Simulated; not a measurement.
# PtK2Br6, PBE: a self-consistent calculation at fixed positions

Program: an electronic-structure code (development build), plane waves with its own PAW datasets. The cell is strained, with displaced atoms. It was generated, and needn't be a real material.

## Input

Lengths are in Å, energies in eV and positions fractional. Keys for the starting density, mixing and convergence are left out.

```yaml
crystal:
  lattice:
    - [0.005357, 5.522123, 5.130303]
    - [5.320533, 0.045267, 5.090392]
    - [5.161754, 5.323433, 0.204046]
  atoms:
    - { symbol: Pt, position: [0.999729, 0.018, 0.992547] }
    - { symbol: K, position: [0.261312, 0.249875, 0.243319] }
    - { symbol: K, position: [0.750277, 0.743627, 0.750703] }
    - { symbol: Br, position: [0.754623, 0.255938, 0.235577] }
    - { symbol: Br, position: [0.244158, 0.757611, 0.236567] }
    - { symbol: Br, position: [0.25049, 0.748959, 0.759793] }
    - { symbol: Br, position: [0.753689, 0.244051, 0.76505] }
    - { symbol: Br, position: [0.240944, 0.2556, 0.748776] }
    - { symbol: Br, position: [0.767071, 0.746877, 0.253204] }
kpoints:
  mp_grid: { grid: [3, 3, 3], shift: [0.0, 0.5, 0.0] }
magnetization:
  spin_polarized: false
scf:
  occupations: { method: fermi_dirac }
  lower_state_search: "off"
hamiltonian:
  pseudopotentials: { kind: paw }
  xc: pbe
basis:
  ecutwfc: 420
```

## Result

- Free energy: -32306.3324 eV per cell, -3589.5925 eV per atom (its zero depends on the PAW datasets)
- Energy extrapolated to zero smearing: -32306.3274 eV per cell
- Valence electrons: 78
- k-points at the start of the run: 14
- Spin: not polarised

Electrons near each atom are the smooth valence density's integral over a sphere (radii in Å: Pt 1.40, K 1.40, Br 1.40). The spheres may overlap, only waves up to 11 Å⁻¹ are summed, and the values aren't ionic charges.

| Atom | Electrons |
|---|---|
| Pt 1 | 16.89 |
| K 2 | 7.78 |
| K 3 | 7.78 |
| Br 4 | 6.05 |
| Br 5 | 6.01 |
| Br 6 | 6.01 |
| Br 7 | 6.03 |
| Br 8 | 6.14 |
| Br 9 | 6.07 |

Long-wave Fourier components of the smooth valence density, as its integral over the cell times exp(-iG·r), in electrons:

| h k l | d, Å | Re | Im |
|---|---|---|---|
| 1 1 1 | 6.117 | 18.2 | -1.02 |
| 1 0 0 | 6.094 | 16.6 | 0.01 |
| 0 1 0 | 6.038 | 15.1 | -1.70 |
| 0 0 1 | 5.798 | 17.4 | 0.72 |
| 1 0 1 | 5.394 | 11.4 | 0.62 |
| 0 1 1 | 5.235 | 11.2 | -1.80 |
| 1 1 0 | 5.002 | 10.8 | -1.38 |
| 1 -1 0 | 3.814 | 16.4 | 0.57 |
| 2 1 1 | 3.758 | 16.6 | -0.97 |
| 1 1 2 | 3.701 | 16.5 | -0.23 |
| 1 2 1 | 3.678 | 16.1 | -1.41 |
| 0 1 -1 | 3.584 | 16.0 | -2.17 |
| 1 0 -1 | 3.558 | 16.1 | -0.73 |
| 2 0 1 | 3.282 | 12.0 | 0.47 |

This state isn't known to be the ground state.
